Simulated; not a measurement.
# Eu2Pd2K2S6, a composed functional: a self-consistent calculation at fixed positions

Program: an electronic-structure code (development build), plane waves with its own PAW datasets. The cell is a known structure type with other elements put in, then strained and with its atoms displaced. It was generated, and needn't be a real material.

## Input

Lengths are in Å, energies in eV and positions fractional. Keys for the starting density, mixing and convergence are left out.

```yaml
crystal:
  lattice:
    - [0.066986, 4.397311, -0.002679]
    - [7.403855, -2.086945, -0.115283]
    - [2.238825, 0.036571, -8.300567]
  atoms:
    - { symbol: Eu, position: [0.656653, 0.303027, 0.925396] }
    - { symbol: Eu, position: [0.361677, 0.7022, 0.077638] }
    - { symbol: Pd, position: [0.007329, 0.014752, 0.226255] }
    - { symbol: Pd, position: [0.992045, 0.992404, 0.779179] }
    - { symbol: K, position: [0.33867, 0.705978, 0.572454] }
    - { symbol: K, position: [0.652239, 0.296547, 0.435274] }
    - { symbol: S, position: [0.851655, 0.669734, 0.866139] }
    - { symbol: S, position: [0.159311, 0.337632, 0.138563] }
    - { symbol: S, position: [0.493844, 0.981874, 0.805475] }
    - { symbol: S, position: [0.489469, 0.007393, 0.201356] }
    - { symbol: S, position: [0.150677, 0.311038, 0.71755] }
    - { symbol: S, position: [0.854111, 0.69582, 0.272365] }
kpoints:
  mp_grid: { grid: [4, 3, 2], shift: [0.0, 0.0, 0.5] }
magnetization:
  spin_polarized: false
scf:
  occupations: { method: methfessel_paxton, width: 0.1424 }
hamiltonian:
  pseudopotentials: { kind: paw }
  xc: { exchange: r2scan, correlation: pbe }
basis:
  ecutwfc: 500
```

## Result

- Free energy: -40051.9076 eV per cell, -3337.6590 eV per atom (its zero depends on the PAW datasets)
- Energy extrapolated to zero smearing: -40051.9064 eV per cell
- Valence electrons: 124
- k-points at the start of the run: 12
- Spin: not polarised

Electrons near each atom are the smooth valence density's integral over a sphere (radii in Å: Eu 1.40, Pd 1.40, K 1.40, S 1.32). The spheres may overlap, only waves up to 11 Å⁻¹ are summed, and the values aren't ionic charges.

| Atom | Electrons |
|---|---|
| Eu 1 | 14.67 |
| Eu 2 | 14.73 |
| Pd 3 | 17.73 |
| Pd 4 | 17.73 |
| K 5 | 7.86 |
| K 6 | 7.85 |
| S 7 | 5.53 |
| S 8 | 5.53 |
| S 9 | 5.78 |
| S 10 | 5.78 |
| S 11 | 5.50 |
| S 12 | 5.51 |

Long-wave Fourier components of the smooth valence density, as its integral over the cell times exp(-iG·r), in electrons:

| h k l | d, Å | Re | Im |
|---|---|---|---|
| 0 0 1 | 8.264 | 27.0 | -0.25 |
| 0 1 0 | 7.148 | 20.6 | 0.03 |
| 0 1 1 | 6.339 | 8.03 | 0.36 |
| 0 1 -1 | 4.793 | -3.90 | 0.84 |
| 1 0 0 | 4.236 | 8.04 | 0.02 |
| 1 -1 0 | 4.168 | 5.89 | 0.82 |
| 0 0 2 | 4.132 | -19.4 | 0.06 |
| 0 1 2 | 4.100 | -18.5 | 1.02 |
| 1 0 1 | 3.902 | -6.46 | 1.50 |
| 1 -1 -1 | 3.847 | -4.75 | 1.27 |
| 0 2 1 | 3.669 | -9.85 | 0.36 |
| 1 0 -1 | 3.650 | 2.20 | 0.35 |
| 1 -1 1 | 3.607 | 2.45 | -0.18 |
| 0 2 0 | 3.574 | -3.45 | 0.40 |

This state isn't known to be the ground state.
